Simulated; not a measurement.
# Sc2Ru2, r2SCANh: a self-consistent calculation at fixed positions

Program: an electronic-structure code (development build), plane waves with its own PAW datasets. The cell is strained, with displaced atoms. It was generated, and needn't be a real material.

## Input

Lengths are in Å, energies in eV and positions fractional. Keys for the starting density, mixing and convergence are left out.

```yaml
crystal:
  lattice:
    - [6.052865, -0.065801, -0.0105]
    - [-0.032901, 3.264043, 0.037166]
    - [-0.00525, 0.037166, 3.087798]
  atoms:
    - { symbol: Sc, position: [0.226747, 0.538701, 0.440524] }
    - { symbol: Sc, position: [0.754682, 0.49673, 0.450702] }
    - { symbol: Ru, position: [0.003131, 0.048083, 0.971701], spin: 2.0 }
    - { symbol: Ru, position: [0.515262, 0.973502, 0.037665], spin: -2.0 }
kpoints:
  mp_grid: { grid: [2, 3, 4], shift: [0, 0, 0] }
magnetization:
  spin_polarized: true
scf:
  occupations: { method: fermi_dirac }
hamiltonian:
  pseudopotentials: { kind: paw }
  xc: r2scanh
basis:
  ecutwfc: 500
```

## Result

The hybrid ran on the mesh above. Its free energy and density were then corrected to a 3×6×6 mesh, by adding the change that an r2SCAN run showed between the two meshes.

- Free energy: -16062.2847 eV per cell, -4015.5712 eV per atom (its zero depends on the PAW datasets)
- Valence electrons: 54
- k-points at the start of the run: 14
- Spin: collinear
- Total spin moment of the cell: about -0.1 μB

Electrons near each atom are the smooth valence density's integral over a sphere (radii in Å: Sc 1.40, Ru 1.40). The spheres may overlap, only waves up to 11 Å⁻¹ are summed, and the values aren't ionic charges. The spin moments are the program's own, from other spheres that don't overlap.

| Atom | Electrons | Spin moment, μB |
|---|---|---|
| Sc 1 | 10.04 | 0.01 |
| Sc 2 | 10.10 | 0.01 |
| Ru 3 | 15.49 | -0.04 |
| Ru 4 | 15.35 | -0.15 |

Long-wave Fourier components of the smooth valence density, as its integral over the cell times exp(-iG·r), in electrons:

| h k l | d, Å | Re | Im |
|---|---|---|---|
| 1 0 0 | 6.052 | 1.70 | 1.17 |
| 0 1 0 | 3.263 | 6.89 | 0.12 |
| 0 0 1 | 3.087 | 7.27 | -4.97 |
| 2 0 0 | 3.026 | 6.98 | -3.75 |
| 1 -1 0 | 2.897 | -2.71 | 4.63 |
| 1 1 0 | 2.847 | 0.06 | -3.64 |
| 1 0 -1 | 2.753 | -0.67 | -2.83 |
| 1 0 1 | 2.747 | -0.86 | 3.76 |
| 0 1 1 | 2.269 | 23.2 | 0.80 |
| 2 -1 0 | 2.242 | 21.8 | 1.39 |
| 0 1 -1 | 2.217 | 20.4 | -4.45 |
| 2 1 0 | 2.196 | 22.1 | -2.37 |
| 2 0 -1 | 2.164 | 21.7 | -3.11 |
| 2 0 1 | 2.158 | 20.2 | 2.05 |

This state isn't known to be the ground state.
